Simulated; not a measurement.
# Ni2Rh4Se7S, r2SCAN: a self-consistent calculation at fixed positions

Program: an electronic-structure code (development build), plane waves with its own PAW datasets. The cell is a crystal's, with a point defect. It was generated, and needn't be a real material.

## Input

Lengths are in Å, energies in eV and positions fractional. Keys for the starting density, mixing and convergence are left out.

```yaml
crystal:
  lattice:
    - [0.029334, 7.360984, -0.049765]
    - [2.973638, -1.865416, 5.48526]
    - [6.225151, 0.02525, 0.090899]
  atoms:
    - { symbol: Ni, position: [0.019005, 0.993869, 0.009126], spin: 2.0 }
    - { symbol: Ni, position: [0.504658, 0.031447, 0.970756], spin: 2.0 }
    - { symbol: Rh, position: [0.12164, 0.480895, 0.736534], spin: 1.0 }
    - { symbol: Rh, position: [0.654864, 0.551732, 0.686407], spin: 1.0 }
    - { symbol: Rh, position: [0.394097, 0.453738, 0.337766], spin: 1.0 }
    - { symbol: Rh, position: [0.866004, 0.463667, 0.297755], spin: 1.0 }
    - { symbol: Se, position: [0.202975, 0.733772, 0.976245] }
    - { symbol: Se, position: [0.693662, 0.751846, 0.016509] }
    - { symbol: Se, position: [0.334106, 0.237687, 0.008162] }
    - { symbol: Se, position: [0.825072, 0.308357, 0.015884] }
    - { symbol: Se, position: [0.439541, 0.759278, 0.464521] }
    - { symbol: Se, position: [0.908203, 0.744716, 0.465434] }
    - { symbol: Se, position: [0.076299, 0.222357, 0.562284] }
    - { symbol: S, position: [0.550166, 0.216183, 0.574951] }
kpoints:
  mp_grid: { grid: [3, 4, 4], shift: [0.0, 0.0, 0.0] }
magnetization:
  spin_polarized: true
scf:
  occupations: { method: tetrahedron }
hamiltonian:
  pseudopotentials: { kind: paw }
  xc: r2scan
basis:
  ecutwfc: 500
```

## Result

- Free energy: -76606.7522 eV per cell, -5471.9109 eV per atom (its zero depends on the PAW datasets)
- Valence electrons: 222
- k-points at the start of the run: 26
- Spin: collinear

Electrons near each atom are the smooth valence density's integral over a sphere (radii in Å: Ni 1.38, Rh 1.40, Se 1.40, S 1.32). The spheres may overlap, only waves up to 11 Å⁻¹ are summed, and the values aren't ionic charges. The spin moments are the program's own, from other spheres that don't overlap.

| Atom | Electrons | Spin moment, μB |
|---|---|---|
| Ni 1 | 17.70 | 0.71 |
| Ni 2 | 18.03 | 0.09 |
| Rh 3 | 16.49 | 0.01 |
| Rh 4 | 16.90 | 0.00 |
| Rh 5 | 16.50 | 0.00 |
| Rh 6 | 16.39 | -0.02 |
| Se 7 | 15.03 | 0.03 |
| Se 8 | 15.12 | 0.01 |
| Se 9 | 15.24 | 0.01 |
| Se 10 | 15.25 | 0.02 |
| Se 11 | 15.18 | 0.01 |
| Se 12 | 15.87 | 0.01 |
| Se 13 | 15.27 | 0.02 |
| S 14 | 5.58 | 0.01 |

Long-wave Fourier components of the smooth valence density, as its integral over the cell times exp(-iG·r), in electrons:

| h k l | d, Å | Re | Im |
|---|---|---|---|
| 1 0 0 | 6.942 | 5.79 | 0.01 |
| 0 1 0 | 5.428 | -25.5 | 3.38 |
| 0 0 1 | 5.423 | 24.8 | 3.51 |
| 0 1 1 | 5.378 | 43.5 | -8.92 |
| 1 -1 0 | 5.197 | 8.34 | -2.21 |
| 1 0 1 | 4.676 | 5.05 | 2.02 |
| 1 -1 -1 | 4.628 | -8.78 | -11.2 |
| 1 0 -1 | 3.959 | -9.51 | -4.24 |
| 1 1 1 | 3.954 | 2.94 | 1.34 |
| 1 1 0 | 3.718 | -14.6 | -16.0 |
| 2 -1 0 | 3.500 | 24.2 | -1.93 |
| 2 0 0 | 3.471 | 17.2 | 9.09 |
| 1 -1 1 | 3.238 | -20.4 | -15.5 |
| 1 -2 -1 | 3.203 | 21.0 | -5.56 |

This state isn't known to be the ground state.
